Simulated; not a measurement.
# Si4Hf4Pd4, PBE: a self-consistent calculation at fixed positions

Program: an electronic-structure code (development build), plane waves with its own PAW datasets. The cell is a known structure type with other elements put in, at an estimated volume. It was generated, and needn't be a real material.

## Input

Lengths are in Å, energies in eV and positions fractional. Keys for the starting density, mixing and convergence are left out.

```yaml
crystal:
  lattice:
    - [6.424988, 0.0, 0.0]
    - [0.0, 3.809471, 0.0]
    - [0.0, 0.0, 7.363866]
  atoms:
    - { symbol: Si, position: [0.7573, 0.25, 0.6223] }
    - { symbol: Si, position: [0.7427, 0.75, 0.1223] }
    - { symbol: Si, position: [0.2573, 0.25, 0.8777] }
    - { symbol: Si, position: [0.2427, 0.75, 0.3777] }
    - { symbol: Hf, position: [0.0257, 0.25, 0.1779] }
    - { symbol: Hf, position: [0.4743, 0.75, 0.6779] }
    - { symbol: Hf, position: [0.5257, 0.25, 0.3221] }
    - { symbol: Hf, position: [0.9743, 0.75, 0.8221] }
    - { symbol: Pd, position: [0.1448, 0.25, 0.5631] }
    - { symbol: Pd, position: [0.3552, 0.75, 0.0631] }
    - { symbol: Pd, position: [0.6448, 0.25, 0.9369] }
    - { symbol: Pd, position: [0.8552, 0.75, 0.4369] }
kpoints:
  mp_grid: { grid: [3, 5, 3], shift: [0.5, 0.0, 0.5] }
magnetization:
  spin_polarized: false
scf:
  occupations: { method: fermi_dirac }
  lower_state_search: "off"
hamiltonian:
  pseudopotentials: { kind: paw }
  xc: pbe
basis:
  ecutwfc: 420
```

## Result

- Free energy: -93330.7292 eV per cell, -7777.5608 eV per atom (its zero depends on the PAW datasets)
- Energy extrapolated to zero smearing: -93330.6948 eV per cell
- Valence electrons: 192
- k-points at the start of the run: 12
- Spin: not polarised

Electrons near each atom are the smooth valence density's integral over a sphere (radii in Å: Si 1.40, Hf 1.40, Pd 1.40). The spheres may overlap, only waves up to 11 Å⁻¹ are summed, and the values aren't ionic charges.

| Atom | Electrons |
|---|---|
| Si 1 | 4.04 |
| Si 2 | 4.04 |
| Si 3 | 4.04 |
| Si 4 | 4.04 |
| Hf 5 | 24.14 |
| Hf 6 | 24.14 |
| Hf 7 | 24.14 |
| Hf 8 | 24.14 |
| Pd 9 | 17.75 |
| Pd 10 | 17.75 |
| Pd 11 | 17.75 |
| Pd 12 | 17.75 |

Long-wave Fourier components of the smooth valence density, as its integral over the cell times exp(-iG·r), in electrons:

| h k l | d, Å | Re | Im |
|---|---|---|---|
| 1 0 1 | 4.841 | 3.46 | 0.00 |
| 1 0 -1 | 4.841 | 3.46 | 0.00 |
| 0 0 2 | 3.682 | -10.5 | 0.00 |
| 0 1 1 | 3.384 | -43.5 | 0.00 |
| 0 1 -1 | 3.384 | 43.5 | 0.00 |
| 2 0 0 | 3.212 | 51.5 | 0.00 |
| 1 0 2 | 3.195 | -31.3 | 0.00 |
| 1 0 -2 | 3.195 | 31.3 | 0.00 |
| 1 1 1 | 2.994 | 25.8 | 0.00 |
| 1 1 -1 | 2.994 | 25.8 | 0.00 |
| 1 -1 1 | 2.994 | -25.8 | 0.00 |
| 1 -1 -1 | 2.994 | -25.8 | 0.00 |
| 2 0 1 | 2.945 | -2.64 | 0.00 |
| 2 0 -1 | 2.945 | 2.64 | 0.00 |

This state isn't known to be the ground state.
